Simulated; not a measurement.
# CrPO4, a composed functional: a self-consistent calculation at fixed positions

Program: an electronic-structure code (development build), plane waves with its own PAW datasets. The cell is a known structure type with other elements put in, at an estimated volume. It was generated, and needn't be a real material.

## Input

Lengths are in Å, energies in eV and positions fractional. Keys for the starting density, mixing and convergence are left out.

```yaml
crystal:
  lattice:
    - [3.82361635, 0.0, 0.0]
    - [0.0, 2.49660871, 0.0]
    - [0.18240339, 0.0, 4.01674028]
  atoms:
    - { symbol: Cr, position: [0.0, 0.0, 0.0], spin: 3.0 }
    - { symbol: P, position: [0.5, 0.5, 0.5] }
    - { symbol: O, position: [0.69, 0.0, 0.33] }
    - { symbol: O, position: [0.31, 0.0, 0.67] }
    - { symbol: O, position: [0.774, 0.5, 0.814] }
    - { symbol: O, position: [0.226, 0.5, 0.186] }
kpoints:
  mp_grid: { grid: [3, 4, 3], shift: [0, 0, 0] }
magnetization:
  spin_polarized: true
scf:
  occupations: { method: fermi_dirac, width: 0.0915 }
hamiltonian:
  pseudopotentials: { kind: paw }
  xc: { exchange: pbesol, correlation: pbesol, exx: { coeff: 0.152 } }
basis:
  ecutwfc: 420
```

## Result

The hybrid ran on the mesh above. Its free energy and density were then corrected to a 5×7×5 mesh, by adding the change that a PBEsol run showed between the two meshes.

- Free energy: -6341.1724 eV per cell, -1056.8621 eV per atom (its zero depends on the PAW datasets)
- Valence electrons: 43
- k-points at the start of the run: 15
- Spin: collinear
- Total spin moment of the cell: about 2.9 μB

Electrons near each atom are the smooth valence density's integral over a sphere (radii in Å: Cr 1.40, P 1.39, O 0.95). The spheres may overlap, only waves up to 11 Å⁻¹ are summed, and the values aren't ionic charges. The spin moments are the program's own, from other spheres that don't overlap.

| Atom | Electrons | Spin moment, μB |
|---|---|---|
| Cr 1 | 17.92 | 1.98 |
| P 2 | 10.99 | 0.02 |
| O 3 | 6.33 | 0.01 |
| O 4 | 6.33 | 0.01 |
| O 5 | 6.20 | 0.09 |
| O 6 | 6.20 | 0.09 |

Long-wave Fourier components of the smooth valence density, as its integral over the cell times exp(-iG·r), in electrons:

| h k l | d, Å | Re | Im |
|---|---|---|---|
| 0 0 1 | 4.017 | 7.53 | 0.00 |
| 1 0 0 | 3.820 | 6.16 | 0.00 |
| 1 0 1 | 2.833 | 11.4 | 0.00 |
| 1 0 -1 | 2.707 | 12.8 | 0.00 |
| 0 1 0 | 2.497 | 7.33 | 0.00 |
| 0 1 1 | 2.120 | 1.71 | 0.00 |
| 0 1 -1 | 2.120 | 1.71 | 0.00 |
| 1 1 0 | 2.090 | 4.03 | 0.00 |
| 1 -1 0 | 2.090 | 4.03 | 0.00 |
| 0 0 2 | 2.008 | -0.52 | 0.00 |
| 2 0 0 | 1.910 | -3.11 | 0.00 |
| 1 1 1 | 1.873 | 16.5 | 0.00 |
| 1 -1 1 | 1.873 | 16.5 | 0.00 |
| 1 1 -1 | 1.835 | -3.01 | 0.00 |

This state isn't known to be the ground state.
